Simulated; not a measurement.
# Sr2F2Cl2, r2SCANh: a self-consistent calculation at fixed positions

Program: an electronic-structure code (development build), plane waves with its own PAW datasets. The cell matches entry 9013892 of the Crystallography Open Database, at 1.036 times its volume per atom.

## Input

Lengths are in Å, energies in eV and positions fractional. Keys for the starting density, mixing and convergence are left out.

```yaml
crystal:
  lattice:
    - [4.175189, 0.0, 0.0]
    - [0.0, 4.175189, 0.0]
    - [0.0, 0.0, 7.041021]
  atoms:
    - { symbol: Sr, position: [0.25, 0.25, 0.2015] }
    - { symbol: Sr, position: [0.75, 0.75, 0.7985] }
    - { symbol: F, position: [0.75, 0.25, 0.0] }
    - { symbol: F, position: [0.25, 0.75, 0.0] }
    - { symbol: Cl, position: [0.25, 0.25, 0.6429] }
    - { symbol: Cl, position: [0.75, 0.75, 0.3571] }
kpoints:
  mp_grid: { grid: [3, 3, 2], shift: [0, 0, 0] }
magnetization:
  spin_polarized: false
scf:
  occupations: { method: methfessel_paxton, width: 0.2398 }
hamiltonian:
  pseudopotentials: { kind: paw }
  xc: r2scanh
basis:
  ecutwfc: 500
```

## Result

The hybrid ran on the mesh above. Its free energy and density were then corrected to a 4×4×3 mesh, by adding the change that an r2SCAN run showed between the two meshes.

- Free energy: -10911.9734 eV per cell, -1818.6622 eV per atom (its zero depends on the PAW datasets)
- Valence electrons: 48
- k-points at the start of the run: 6
- Spin: not polarised

Electrons near each atom are the smooth valence density's integral over a sphere (radii in Å: Sr 1.40, F 0.96, Cl 1.28). The spheres may overlap, only waves up to 11 Å⁻¹ are summed, and the values aren't ionic charges.

| Atom | Electrons |
|---|---|
| Sr 1 | 7.97 |
| Sr 2 | 7.97 |
| F 3 | 6.76 |
| F 4 | 6.76 |
| Cl 5 | 6.26 |
| Cl 6 | 6.26 |

Long-wave Fourier components of the smooth valence density, as its integral over the cell times exp(-iG·r), in electrons:

| h k l | d, Å | Re | Im |
|---|---|---|---|
| 0 0 1 | 7.041 | 10.7 | 0.00 |
| 0 1 1 | 3.591 | -3.70 | 0.00 |
| 0 1 -1 | 3.591 | 3.70 | 0.00 |
| 1 0 1 | 3.591 | -3.70 | 0.00 |
| 1 0 -1 | 3.591 | 3.70 | 0.00 |
| 0 0 2 | 3.521 | 1.10 | 0.00 |
| 1 1 0 | 2.952 | -5.02 | 0.00 |
| 1 -1 0 | 2.952 | 5.02 | 0.00 |
| 1 1 1 | 2.723 | 11.9 | 0.00 |
| 1 1 -1 | 2.723 | 11.9 | 0.00 |
| 1 -1 1 | 2.723 | -11.9 | 0.00 |
| 1 -1 -1 | 2.723 | -11.9 | 0.00 |
| 0 1 2 | 2.691 | -10.4 | 0.00 |
| 0 1 -2 | 2.691 | 10.4 | 0.00 |

This state isn't known to be the ground state.
